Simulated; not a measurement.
# B4Pd4Tb4, a composed functional: a self-consistent calculation at fixed positions

Program: an electronic-structure code (development build), plane waves with its own PAW datasets. The cell is a known structure type with other elements put in, then strained and with its atoms displaced. It was generated, and needn't be a real material.

## Input

Lengths are in Å, energies in eV and positions fractional. Keys for the starting density, mixing and convergence are left out.

```yaml
crystal:
  lattice:
    - [6.426521, -0.007462, -0.01311]
    - [-0.004723, 4.153504, 0.011871]
    - [-0.01422, 0.020343, 6.934494]
  atoms:
    - { symbol: B, position: [0.299916, 0.289726, 0.397134] }
    - { symbol: B, position: [0.220184, 0.751242, 0.881122] }
    - { symbol: B, position: [0.79668, 0.2688, 0.075587] }
    - { symbol: B, position: [0.696508, 0.73934, 0.596677] }
    - { symbol: Pd, position: [0.220389, 0.319017, 0.108733] }
    - { symbol: Pd, position: [0.317092, 0.780634, 0.568544] }
    - { symbol: Pd, position: [0.696961, 0.205404, 0.395971] }
    - { symbol: Pd, position: [0.840357, 0.804315, 0.941748] }
    - { symbol: Tb, position: [0.031038, 0.217601, 0.700158] }
    - { symbol: Tb, position: [0.510917, 0.798112, 0.179526] }
    - { symbol: Tb, position: [0.515948, 0.275876, 0.790441] }
    - { symbol: Tb, position: [0.025926, 0.797817, 0.28471] }
kpoints:
  mp_grid: { grid: [3, 4, 3], shift: [0.5, 0.5, 0.5] }
magnetization:
  spin_polarized: false
scf:
  occupations: { method: fermi_dirac, width: 0.0553 }
  lower_state_search: "off"
hamiltonian:
  pseudopotentials: { kind: paw }
  xc:
    exchange: { pbe: { weight: 1.0, kappa: 0.94, mu: 0.1025 } }
    correlation: pbesol
basis:
  ecutwfc: 420
```

## Result

- Free energy: -67393.1218 eV per cell, -5616.0935 eV per atom (its zero depends on the PAW datasets)
- Energy extrapolated to zero smearing: -67392.4785 eV per cell
- Valence electrons: 160
- k-points at the start of the run: 18
- Spin: not polarised

Electrons near each atom are the smooth valence density's integral over a sphere (radii in Å: B 1.15, Pd 1.40, Tb 1.40). The spheres may overlap, only waves up to 11 Å⁻¹ are summed, and the values aren't ionic charges.

| Atom | Electrons |
|---|---|
| B 1 | 2.66 |
| B 2 | 2.54 |
| B 3 | 2.59 |
| B 4 | 2.40 |
| Pd 5 | 17.63 |
| Pd 6 | 17.58 |
| Pd 7 | 17.47 |
| Pd 8 | 17.60 |
| Tb 9 | 17.06 |
| Tb 10 | 17.17 |
| Tb 11 | 17.05 |
| Tb 12 | 17.17 |

Long-wave Fourier components of the smooth valence density, as its integral over the cell times exp(-iG·r), in electrons:

| h k l | d, Å | Re | Im |
|---|---|---|---|
| 0 0 1 | 6.934 | 2.77 | -6.48 |
| 1 0 0 | 6.426 | -1.06 | -4.96 |
| 1 0 -1 | 4.723 | 2.59 | 3.95 |
| 1 0 1 | 4.704 | 3.32 | 4.20 |
| 0 1 0 | 4.153 | 13.7 | 0.06 |
| 0 1 1 | 3.572 | 13.9 | 0.97 |
| 0 1 -1 | 3.554 | -25.0 | 6.37 |
| 1 -1 0 | 3.492 | 2.25 | 5.95 |
| 1 1 0 | 3.485 | 5.53 | 12.3 |
| 0 0 2 | 3.467 | -15.6 | -6.83 |
| 2 0 0 | 3.213 | 7.65 | -4.30 |
| 1 -1 -1 | 3.128 | 27.4 | -4.26 |
| 1 1 1 | 3.117 | -24.0 | 15.9 |
| 1 1 -1 | 3.110 | -37.0 | 5.92 |

This state isn't known to be the ground state.
